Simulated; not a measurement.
# TlHgN3O6, r2SCAN: a self-consistent calculation at fixed positions

Program: an electronic-structure code (development build), plane waves with its own PAW datasets. The cell is strained, with displaced atoms. It was generated, and needn't be a real material.

## Input

Lengths are in Å, energies in eV and positions fractional. Keys for the starting density, mixing and convergence are left out.

```yaml
crystal:
  lattice:
    - [5.476398, -0.06318, -0.051563]
    - [-0.06318, 5.221748, 0.000288]
    - [-0.051563, 0.000288, 5.412848]
  atoms:
    - { symbol: Tl, position: [0.9996, 0.011912, 0.010153] }
    - { symbol: Hg, position: [0.498512, 0.499243, 0.513363] }
    - { symbol: "N", position: [0.001312, 0.517757, 0.49665] }
    - { symbol: "N", position: [0.487909, 0.009129, 0.498339] }
    - { symbol: "N", position: [0.505082, 0.514173, 0.981736] }
    - { symbol: O, position: [0.002249, 0.23164, 0.499953] }
    - { symbol: O, position: [0.999429, 0.764744, 0.497603] }
    - { symbol: O, position: [0.49261, 0.007238, 0.237139] }
    - { symbol: O, position: [0.512035, 0.99828, 0.767871] }
    - { symbol: O, position: [0.23374, 0.494836, 0.014293] }
    - { symbol: O, position: [0.763694, 0.503059, 0.011155] }
kpoints:
  mp_grid: { grid: [4, 4, 4], shift: [0.0, 0.0, 0.0] }
magnetization:
  spin_polarized: false
scf:
  occupations: { method: methfessel_paxton, width: 0.0104 }
  lower_state_search: "off"
hamiltonian:
  pseudopotentials: { kind: paw }
  xc: r2scan
basis:
  ecutwfc: 500
```

## Result

- Free energy: -29824.9534 eV per cell, -2711.3594 eV per atom (its zero depends on the PAW datasets)
- Energy extrapolated to zero smearing: -29824.9534 eV per cell
- Valence electrons: 84
- k-points at the start of the run: 36
- Spin: not polarised

Electrons near each atom are the smooth valence density's integral over a sphere (radii in Å: Tl 1.40, Hg 1.40, N 1.02, O 0.95). The spheres may overlap, only waves up to 11 Å⁻¹ are summed, and the values aren't ionic charges.

| Atom | Electrons |
|---|---|
| Tl 1 | 11.09 |
| Hg 2 | 18.45 |
| N 3 | 5.18 |
| N 4 | 4.93 |
| N 5 | 4.85 |
| O 6 | 5.44 |
| O 7 | 5.73 |
| O 8 | 5.55 |
| O 9 | 5.48 |
| O 10 | 5.47 |
| O 11 | 5.55 |

Long-wave Fourier components of the smooth valence density, as its integral over the cell times exp(-iG·r), in electrons:

| h k l | d, Å | Re | Im |
|---|---|---|---|
| 1 0 0 | 5.474 | -9.97 | -0.30 |
| 0 0 1 | 5.412 | -9.79 | 0.20 |
| 0 1 0 | 5.221 | -9.73 | -0.54 |
| 1 0 -1 | 3.886 | 10.7 | 3.20 |
| 1 -1 0 | 3.824 | 10.4 | 0.12 |
| 1 0 1 | 3.813 | 9.11 | -1.77 |
| 0 1 -1 | 3.758 | 9.86 | 1.00 |
| 0 1 1 | 3.757 | 9.24 | -1.78 |
| 1 1 0 | 3.734 | 9.42 | -0.28 |
| 1 -1 -1 | 3.142 | 2.09 | 0.28 |
| 1 -1 1 | 3.104 | 0.48 | 2.77 |
| 1 1 -1 | 3.093 | 1.09 | -2.62 |
| 1 1 1 | 3.055 | 0.81 | -0.05 |
| 2 0 0 | 2.737 | 34.1 | 0.07 |

This state isn't known to be the ground state.
